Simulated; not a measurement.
# PbCl3Ho, PBE: a self-consistent calculation at fixed positions

Program: an electronic-structure code (development build), plane waves with its own PAW datasets. The cell is a known structure type with other elements put in, then strained and with its atoms displaced. It was generated, and needn't be a real material.

## Input

Lengths are in Å, energies in eV and positions fractional. Keys for the starting density, mixing and convergence are left out.

```yaml
crystal:
  lattice:
    - [3.748313, 3.765681, -0.018234]
    - [3.716529, -3.733935, -0.029191]
    - [0.033286, -0.007681, -5.205386]
  atoms:
    - { symbol: Pb, position: [0.004552, 0.968095, 0.010894] }
    - { symbol: Cl, position: [0.489558, 0.981318, 0.543147] }
    - { symbol: Cl, position: [0.002895, 0.585232, 0.467086] }
    - { symbol: Cl, position: [0.469007, 0.545947, 0.030279] }
    - { symbol: Ho, position: [0.422818, 0.508477, 0.501336] }
kpoints:
  mp_grid: { grid: [4, 4, 4], shift: [0.0, 0.5, 0.5] }
magnetization:
  spin_polarized: false
scf:
  occupations: { method: fermi_dirac }
  lower_state_search: "off"
hamiltonian:
  pseudopotentials: { kind: paw }
  xc: pbe
basis:
  ecutwfc: 420
```

## Result

- Free energy: -26467.9927 eV per cell, -5293.5985 eV per atom (its zero depends on the PAW datasets)
- Energy extrapolated to zero smearing: -26467.6126 eV per cell
- Valence electrons: 56
- k-points at the start of the run: 32
- Spin: not polarised

Electrons near each atom are the smooth valence density's integral over a sphere (radii in Å: Pb 1.40, Cl 1.28, Ho 1.40). The spheres may overlap, only waves up to 11 Å⁻¹ are summed, and the values aren't ionic charges.

| Atom | Electrons |
|---|---|
| Pb 1 | 11.77 |
| Cl 2 | 6.27 |
| Cl 3 | 6.35 |
| Cl 4 | 6.29 |
| Ho 5 | 19.23 |

Long-wave Fourier components of the smooth valence density, as its integral over the cell times exp(-iG·r), in electrons:

| h k l | d, Å | Re | Im |
|---|---|---|---|
| 1 0 0 | 5.313 | -10.2 | -10.2 |
| 0 1 0 | 5.268 | -11.6 | 8.30 |
| 0 0 1 | 5.205 | -12.1 | -1.34 |
| 1 -1 0 | 3.750 | 17.6 | 6.07 |
| 1 1 0 | 3.732 | 19.0 | 9.15 |
| 1 0 1 | 3.731 | 18.1 | 4.50 |
| 0 1 1 | 3.723 | 20.0 | 1.55 |
| 1 0 -1 | 3.705 | 18.2 | 8.48 |
| 0 1 -1 | 3.682 | 18.6 | -2.67 |
| 1 1 1 | 3.051 | 5.32 | -7.50 |
| 1 -1 -1 | 3.047 | 5.44 | -4.29 |
| 1 -1 1 | 3.038 | 4.94 | -6.97 |
| 1 1 -1 | 3.015 | 4.13 | -4.62 |
| 2 0 0 | 2.656 | 22.1 | 11.3 |

This state isn't known to be the ground state.
